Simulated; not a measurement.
# Sc2Zn2As2, PBEsol: a self-consistent calculation at fixed positions

Program: an electronic-structure code (development build), plane waves with its own PAW datasets. The cell is a known structure type with other elements put in, then strained and with its atoms displaced. It was generated, and needn't be a real material.

## Input

Lengths are in Å, energies in eV and positions fractional. Keys for the starting density, mixing and convergence are left out.

```yaml
crystal:
  lattice:
    - [3.754281, 0.07232, -0.00702]
    - [-1.81451, 3.350736, 0.036308]
    - [-0.016984, 0.091627, 9.661246]
  atoms:
    - { symbol: Sc, position: [0.004141, 0.999241, 0.998132] }
    - { symbol: Sc, position: [0.004624, 0.996351, 0.497901] }
    - { symbol: Zn, position: [0.334318, 0.67156, 0.75014] }
    - { symbol: Zn, position: [0.676937, 0.324843, 0.25411] }
    - { symbol: As, position: [0.334415, 0.661998, 0.253123] }
    - { symbol: As, position: [0.673142, 0.345693, 0.749184] }
kpoints:
  mp_grid: { grid: [5, 5, 2], shift: [0.0, 0.0, 0.0] }
magnetization:
  spin_polarized: false
scf:
  occupations: { method: gaussian, width: 0.0141 }
  lower_state_search: "off"
hamiltonian:
  pseudopotentials: { kind: paw }
  xc: pbesol
basis:
  ecutwfc: 420
```

## Result

- Free energy: -20411.3660 eV per cell, -3401.8943 eV per atom (its zero depends on the PAW datasets)
- Energy extrapolated to zero smearing: -20411.3657 eV per cell
- Valence electrons: 76
- k-points at the start of the run: 26
- Spin: not polarised

Electrons near each atom are the smooth valence density's integral over a sphere (radii in Å: Sc 1.40, Zn 1.40, As 1.40). The spheres may overlap, only waves up to 11 Å⁻¹ are summed, and the values aren't ionic charges.

| Atom | Electrons |
|---|---|
| Sc 1 | 9.27 |
| Sc 2 | 9.30 |
| Zn 3 | 12.00 |
| Zn 4 | 11.99 |
| As 5 | 14.50 |
| As 6 | 14.51 |

Long-wave Fourier components of the smooth valence density, as its integral over the cell times exp(-iG·r), in electrons:

| h k l | d, Å | Re | Im |
|---|---|---|---|
| 0 0 1 | 9.660 | -0.64 | -0.01 |
| 0 0 2 | 4.830 | -28.7 | 1.35 |
| 0 1 0 | 3.385 | -6.53 | 0.38 |
| 1 0 0 | 3.336 | -5.45 | 0.18 |
| 1 -1 0 | 3.230 | -6.60 | -0.09 |
| 0 0 3 | 3.220 | 1.44 | -0.07 |
| 0 1 1 | 3.214 | 2.35 | -0.66 |
| 0 1 -1 | 3.175 | -1.86 | 0.57 |
| 1 0 1 | 3.159 | -2.72 | -0.18 |
| 1 0 -1 | 3.147 | 3.15 | 0.06 |
| 1 -1 -1 | 3.075 | -3.69 | -0.47 |
| 1 -1 1 | 3.052 | 4.15 | 0.85 |
| 0 1 2 | 2.797 | 29.7 | -0.04 |
| 1 0 2 | 2.752 | 28.4 | -0.84 |

This state isn't known to be the ground state.
